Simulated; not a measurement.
# OsF6K, r2SCAN with spin-orbit coupling: a self-consistent calculation at fixed positions

Program: an electronic-structure code (development build), plane waves with its own PAW datasets. The cell is strained, with displaced atoms. It was generated, and needn't be a real material.

## Input

Lengths are in Å, energies in eV and positions fractional. Keys for the starting density, mixing and convergence are left out.

```yaml
crystal:
  lattice:
    - [5.044822, 0.053404, 0.033658]
    - [-0.577552, 4.615177, -0.129791]
    - [-0.605054, -0.791154, 4.775511]
  atoms:
    - { symbol: Os, position: [0.99772, 0.988937, 0.013296] }
    - { symbol: F, position: [0.730614, 0.799292, 0.101455] }
    - { symbol: F, position: [0.080413, 0.699122, 0.793608] }
    - { symbol: F, position: [0.794211, 0.114381, 0.727104] }
    - { symbol: F, position: [0.290317, 0.206528, 0.906322] }
    - { symbol: F, position: [0.907771, 0.303747, 0.213989] }
    - { symbol: F, position: [0.210231, 0.919184, 0.298644] }
    - { symbol: K, position: [0.500283, 0.498713, 0.50591] }
kpoints:
  mp_grid: { grid: [4, 4, 4], shift: [0.5, 0.5, 0.0] }
magnetization:
  noncollinear: true
  spin_orbit: true
scf:
  occupations: { method: fermi_dirac }
hamiltonian:
  pseudopotentials: { kind: paw_fr }
  xc: r2scan
basis:
  ecutwfc: 500
```

## Result

- Free energy: -17771.3805 eV per cell, -2221.4226 eV per atom (its zero depends on the PAW datasets)
- Energy extrapolated to zero smearing: -17771.2777 eV per cell
- Valence electrons: 67
- k-points at the start of the run: 32
- Spin: spinor wavefunctions, with every site's spin moment under 0.01 μB

Electrons near each atom are the smooth valence density's integral over a sphere (radii in Å: Os 1.40, F 0.96, K 1.40). The spheres may overlap, only waves up to 11 Å⁻¹ are summed, and the values aren't ionic charges.

| Atom | Electrons |
|---|---|
| Os 1 | 17.84 |
| F 2 | 6.97 |
| F 3 | 6.93 |
| F 4 | 6.81 |
| F 5 | 6.80 |
| F 6 | 6.88 |
| F 7 | 6.88 |
| K 8 | 7.80 |

Long-wave Fourier components of the smooth valence density, as the integral over the cell of the density times exp(-iG·r), in electrons:

| h k l | d, Å | Re | Im |
|---|---|---|---|
| 1 0 0 | 4.962 | 17.4 | 0.68 |
| 0 0 1 | 4.756 | 16.0 | -0.79 |
| 0 1 0 | 4.540 | 15.0 | -0.50 |
| 1 0 -1 | 3.706 | 14.9 | 2.05 |
| 0 1 -1 | 3.646 | 13.4 | 2.08 |
| 1 -1 0 | 3.605 | 13.5 | -1.90 |
| 1 0 1 | 3.213 | 16.1 | -0.15 |
| 1 1 0 | 3.141 | 14.2 | 0.78 |
| 0 1 1 | 3.012 | 15.7 | -1.06 |
| 1 -1 1 | 2.940 | 9.91 | -1.74 |
| 1 1 -1 | 2.936 | 9.85 | 2.19 |
| 1 -1 -1 | 2.810 | 10.2 | 1.14 |
| 2 0 0 | 2.481 | -1.54 | 1.97 |
| 1 1 1 | 2.390 | -20.0 | 2.36 |

A later search on this cell and these settings reached a lower state, so the state above isn't the ground state.
